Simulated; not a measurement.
# Nd2Cs6, PBE: a self-consistent calculation at fixed positions

Program: an electronic-structure code (development build), plane waves with its own PAW datasets. The cell is a known structure type with other elements put in, at an estimated volume. It was generated, and needn't be a real material.

## Input

Lengths are in Å, energies in eV and positions fractional. Keys for the starting density, mixing and convergence are left out.

```yaml
crystal:
  lattice:
    - [5.40697957, 0.0, 0.0]
    - [0.0, 10.81395914, 0.0]
    - [0.0, 0.0, 5.40697957]
  atoms:
    - { symbol: Nd, position: [0.0, 0.0, 0.0] }
    - { symbol: Nd, position: [0.0, 0.5, 0.0] }
    - { symbol: Cs, position: [0.0, 0.25, 0.5] }
    - { symbol: Cs, position: [0.0, 0.75, 0.5] }
    - { symbol: Cs, position: [0.5, 0.0, 0.5] }
    - { symbol: Cs, position: [0.5, 0.5, 0.5] }
    - { symbol: Cs, position: [0.5, 0.25, 0.0] }
    - { symbol: Cs, position: [0.5, 0.75, 0.0] }
kpoints:
  mp_grid: { grid: [4, 2, 4], shift: [0.0, 0.5, 0.0] }
magnetization:
  spin_polarized: true
scf:
  occupations: { method: fermi_dirac }
hamiltonian:
  pseudopotentials: { kind: paw }
  xc: pbe
basis:
  ecutwfc: 420
```

## Result

- Free energy: -48678.6060 eV per cell, -6084.8258 eV per atom (its zero depends on the PAW datasets)
- Energy extrapolated to zero smearing: -48678.3171 eV per cell
- Valence electrons: 82
- k-points at the start of the run: 16 (the crystal's symmetry wasn't imposed)
- Spin: collinear
- Total spin moment of the cell: about 11.9 μB

Electrons near each atom are the smooth valence density's integral over a sphere (radii in Å: Nd 1.40, Cs 1.40). The spheres may overlap, only waves up to 11 Å⁻¹ are summed, and the values aren't ionic charges. The spin moments are the program's own, from other spheres that don't overlap.

| Atom | Electrons | Spin moment, μB |
|---|---|---|
| Nd 1 | 11.66 | 4.26 |
| Nd 2 | 11.66 | 4.26 |
| Cs 3 | 6.74 | 0.20 |
| Cs 4 | 6.74 | 0.20 |
| Cs 5 | 6.74 | 0.21 |
| Cs 6 | 6.74 | 0.21 |
| Cs 7 | 6.74 | 0.20 |
| Cs 8 | 6.74 | 0.20 |

Long-wave Fourier components of the smooth valence density, as its integral over the cell times exp(-iG·r), in electrons:

| h k l | d, Å | Re | Im |
|---|---|---|---|
| 0 0 1 | 5.407 | 9.35 | 0.00 |
| 0 2 0 | 5.407 | 9.34 | 0.00 |
| 1 0 0 | 5.407 | 9.35 | 0.00 |
| 0 2 1 | 3.823 | 8.15 | 0.00 |
| 0 2 -1 | 3.823 | 8.15 | 0.00 |
| 1 0 1 | 3.823 | 8.17 | 0.00 |
| 1 0 -1 | 3.823 | 8.17 | 0.00 |
| 1 2 0 | 3.823 | 8.15 | 0.00 |
| 1 -2 0 | 3.823 | 8.15 | 0.00 |
| 1 2 1 | 3.122 | 32.7 | 0.00 |
| 1 2 -1 | 3.122 | 32.7 | 0.00 |
| 1 -2 1 | 3.122 | 32.7 | 0.00 |
| 1 -2 -1 | 3.122 | 32.7 | 0.00 |
| 0 0 2 | 2.704 | 25.6 | 0.00 |

This state isn't known to be the ground state. An open f shell has many self-consistent states, and a run often ends in a higher one.
